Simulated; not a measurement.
# La2, a composed functional: a self-consistent calculation at fixed positions

Program: an electronic-structure code (development build), plane waves with its own PAW datasets. The cell is a known structure type with other elements put in, at an estimated volume. It was generated, and needn't be a real material.

## Input

Lengths are in Å, energies in eV and positions fractional. Keys for the starting density, mixing and convergence are left out.

```yaml
crystal:
  lattice:
    - [3.699365, 0.0, 0.0]
    - [-1.849682, 3.203745, 0.0]
    - [0.0, 0.0, 11.921977]
  atoms:
    - { symbol: La, position: [0.33333, 0.66667, 0.25] }
    - { symbol: La, position: [0.66666, 0.33333, 0.75] }
kpoints:
  mp_grid: { grid: [6, 6, 2], shift: [0.0, 0.0, 0.0] }
magnetization:
  spin_polarized: false
scf:
  occupations: { method: fermi_dirac, width: 0.0986 }
  lower_state_search: "off"
hamiltonian:
  pseudopotentials: { kind: paw }
  xc: { exchange: { rpw86: 0.61, rpbe: 0.39 }, correlation: pbe }
basis:
  ecutwfc: 420
```

## Result

- Free energy: -12575.1051 eV per cell, -6287.5525 eV per atom (its zero depends on the PAW datasets)
- Energy extrapolated to zero smearing: -12574.9838 eV per cell
- Valence electrons: 22
- k-points at the start of the run: 14
- Spin: not polarised

Electrons near each atom are the smooth valence density's integral over a sphere (radii in Å: La 1.40). The spheres may overlap, only waves up to 11 Å⁻¹ are summed, and the values aren't ionic charges.

| Atom | Electrons |
|---|---|
| La 1 | 8.20 |
| La 2 | 8.20 |

Long-wave Fourier components of the smooth valence density, as its integral over the cell times exp(-iG·r), in electrons:

| h k l | d, Å | Re | Im |
|---|---|---|---|
| 0 0 2 | 5.961 | -16.4 | 0.00 |
| 0 1 0 | 3.204 | -4.21 | 0.00 |
| 1 0 0 | 3.204 | -4.21 | 0.00 |
| 1 -1 0 | 3.204 | -4.21 | 0.00 |
| 0 1 1 | 3.094 | 7.00 | 0.00 |
| 0 1 -1 | 3.094 | -7.00 | 0.00 |
| 1 0 1 | 3.094 | -7.00 | 0.00 |
| 1 0 -1 | 3.094 | 7.00 | 0.00 |
| 1 -1 1 | 3.094 | 7.00 | 0.00 |
| 1 -1 -1 | 3.094 | -7.00 | 0.00 |
| 0 0 4 | 2.981 | 8.44 | 0.00 |
| 0 1 2 | 2.822 | 3.55 | 0.00 |
| 0 1 -2 | 2.822 | 3.55 | 0.00 |
| 1 0 2 | 2.822 | 3.55 | 0.00 |

This state isn't known to be the ground state.
